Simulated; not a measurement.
# Ru3LuB2, a composed functional +U: a self-consistent calculation at fixed positions

Program: an electronic-structure code (development build), plane waves with its own PAW datasets. The cell is strained, with displaced atoms. It was generated, and needn't be a real material.

## Input

Lengths are in Å, energies in eV and positions fractional. Keys for the starting density, mixing and convergence are left out.

```yaml
crystal:
  lattice:
    - [2.702458, 4.843438, -0.048087]
    - [-2.817029, 4.909585, -0.037162]
    - [-0.006058, -0.027293, 3.030159]
  atoms:
    - { symbol: Ru, position: [0.49981, 0.513974, 0.509995] }
    - { symbol: Ru, position: [0.487014, 0.000965, 0.525345] }
    - { symbol: Ru, position: [0.01476, 0.500035, 0.494431] }
    - { symbol: Lu, position: [0.997163, 0.006302, 0.964442] }
    - { symbol: B, position: [0.330123, 0.320377, 0.007313] }
    - { symbol: B, position: [0.6592, 0.681774, 0.019091] }
kpoints:
  mp_grid: { grid: [4, 4, 6], shift: [0.5, 0.5, 0.0] }
magnetization:
  spin_polarized: false
scf:
  occupations: { method: fermi_dirac }
  lower_state_search: "off"
hamiltonian:
  pseudopotentials: { kind: paw }
  xc: { exchange: r2scan, correlation: pbe }
  hubbard:
    projectors: all-electron-ortho-atomic
    sites: [{ species: Ru, l: d, u: 2.29, j: 0.76 }]
basis:
  ecutwfc: 500
```

## Result

- Free energy: -32722.9551 eV per cell, -5453.8259 eV per atom (its zero depends on the PAW datasets)
- Energy extrapolated to zero smearing: -32722.8999 eV per cell
- Valence electrons: 79
- k-points at the start of the run: 48
- Spin: not polarised

Electrons near each atom are the smooth valence density's integral over a sphere (radii in Å: Ru 1.40, Lu 1.40, B 1.15). The spheres may overlap, only waves up to 11 Å⁻¹ are summed, and the values aren't ionic charges.

| Atom | Electrons |
|---|---|
| Ru 1 | 15.39 |
| Ru 2 | 15.56 |
| Ru 3 | 15.50 |
| Lu 4 | 22.83 |
| B 5 | 3.10 |
| B 6 | 3.07 |

Eigenvalues of the Hubbard occupation matrices (for one spin):

- Ru 1 4d: 0.63 0.69 0.74 0.75 0.84
- Ru 2 4d: 0.61 0.69 0.74 0.77 0.84
- Ru 3 4d: 0.62 0.69 0.74 0.76 0.84

Long-wave Fourier components of the smooth valence density, as its integral over the cell times exp(-iG·r), in electrons:

| h k l | d, Å | Re | Im |
|---|---|---|---|
| 1 1 0 | 4.875 | 5.60 | -1.44 |
| 0 1 0 | 4.852 | 6.20 | 0.25 |
| 1 0 0 | 4.754 | 5.77 | -1.98 |
| 0 0 1 | 3.030 | -9.56 | 5.43 |
| 1 2 0 | 2.830 | 9.77 | -0.83 |
| 2 1 0 | 2.772 | 9.66 | 3.96 |
| 1 -1 0 | 2.759 | 9.55 | 1.89 |
| 1 1 -1 | 2.594 | 22.1 | -2.85 |
| 0 1 -1 | 2.576 | 22.4 | -5.91 |
| 1 0 -1 | 2.570 | 22.1 | 0.26 |
| 0 1 1 | 2.564 | 22.7 | 3.34 |
| 1 1 1 | 2.553 | 22.1 | 3.24 |
| 1 0 1 | 2.541 | 22.1 | 3.07 |
| 2 2 0 | 2.437 | 37.0 | -2.34 |

This state isn't known to be the ground state.
